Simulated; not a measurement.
# Pt2Ba2O6, a composed functional: a self-consistent calculation at fixed positions

Program: an electronic-structure code (development build), plane waves with its own PAW datasets. The cell is a known structure type with other elements put in, at an estimated volume. It was generated, and needn't be a real material.

## Input

Lengths are in Å, energies in eV and positions fractional. Keys for the starting density, mixing and convergence are left out.

```yaml
crystal:
  lattice:
    - [0.0, 5.792951, 0.0]
    - [2.906355, -2.896476, 4.090634]
    - [2.929772, 2.896476, -4.090634]
  atoms:
    - { symbol: Pt, position: [0.0, 0.0, 0.0] }
    - { symbol: Pt, position: [0.5, 0.5, 0.5] }
    - { symbol: Ba, position: [0.2487, 0.7516, 0.2542] }
    - { symbol: Ba, position: [0.7513, 0.2484, 0.7458] }
    - { symbol: O, position: [0.2247, 0.2284, 0.2938] }
    - { symbol: O, position: [0.2901, 0.7716, 0.7062] }
    - { symbol: O, position: [0.7753, 0.7716, 0.7062] }
    - { symbol: O, position: [0.7099, 0.2284, 0.2938] }
    - { symbol: O, position: [0.2604, 0.321, 0.8002] }
    - { symbol: O, position: [0.7396, 0.679, 0.1998] }
kpoints:
  mp_grid: { grid: [4, 4, 4], shift: [0.0, 0.0, 0.5] }
magnetization:
  spin_polarized: false
scf:
  occupations: { method: gaussian, width: 0.0109 }
  lower_state_search: "off"
hamiltonian:
  pseudopotentials: { kind: paw }
  xc: { exchange: rpw86, correlation: pbe }
basis:
  ecutwfc: 420
```

## Result

- Free energy: -40651.2023 eV per cell, -4065.1202 eV per atom (its zero depends on the PAW datasets)
- Energy extrapolated to zero smearing: -40651.2023 eV per cell
- Valence electrons: 92
- k-points at the start of the run: 20
- Spin: not polarised

Electrons near each atom are the smooth valence density's integral over a sphere (radii in Å: Pt 1.40, Ba 1.40, O 0.95). The spheres may overlap, only waves up to 11 Å⁻¹ are summed, and the values aren't ionic charges.

| Atom | Electrons |
|---|---|
| Pt 1 | 16.81 |
| Pt 2 | 17.49 |
| Ba 3 | 7.42 |
| Ba 4 | 7.42 |
| O 5 | 5.66 |
| O 6 | 5.66 |
| O 7 | 5.66 |
| O 8 | 5.66 |
| O 9 | 5.66 |
| O 10 | 5.66 |

Long-wave Fourier components of the smooth valence density, as the integral over the cell of the density times exp(-iG·r), in electrons:

| h k l | d, Å | Re | Im |
|---|---|---|---|
| 0 0 1 | 4.758 | -2.80 | 0.00 |
| 0 1 0 | 4.745 | -1.55 | 0.00 |
| 1 0 0 | 4.728 | -1.52 | 0.00 |
| 1 -1 1 | 4.728 | -1.52 | 0.00 |
| 1 0 1 | 4.111 | 25.4 | 0.00 |
| 1 -1 0 | 4.111 | 25.4 | 0.00 |
| 0 1 -1 | 4.091 | 24.4 | 0.00 |
| 0 1 1 | 2.918 | 16.1 | 0.00 |
| 1 0 -1 | 2.903 | 18.9 | 0.00 |
| 1 -1 2 | 2.903 | 18.9 | 0.00 |
| 1 1 0 | 2.897 | 19.1 | 0.00 |
| 1 -2 1 | 2.897 | 19.1 | 0.00 |
| 2 -1 1 | 2.897 | 18.2 | 0.00 |
| 1 0 2 | 2.485 | 5.96 | 0.00 |

This state isn't known to be the ground state.
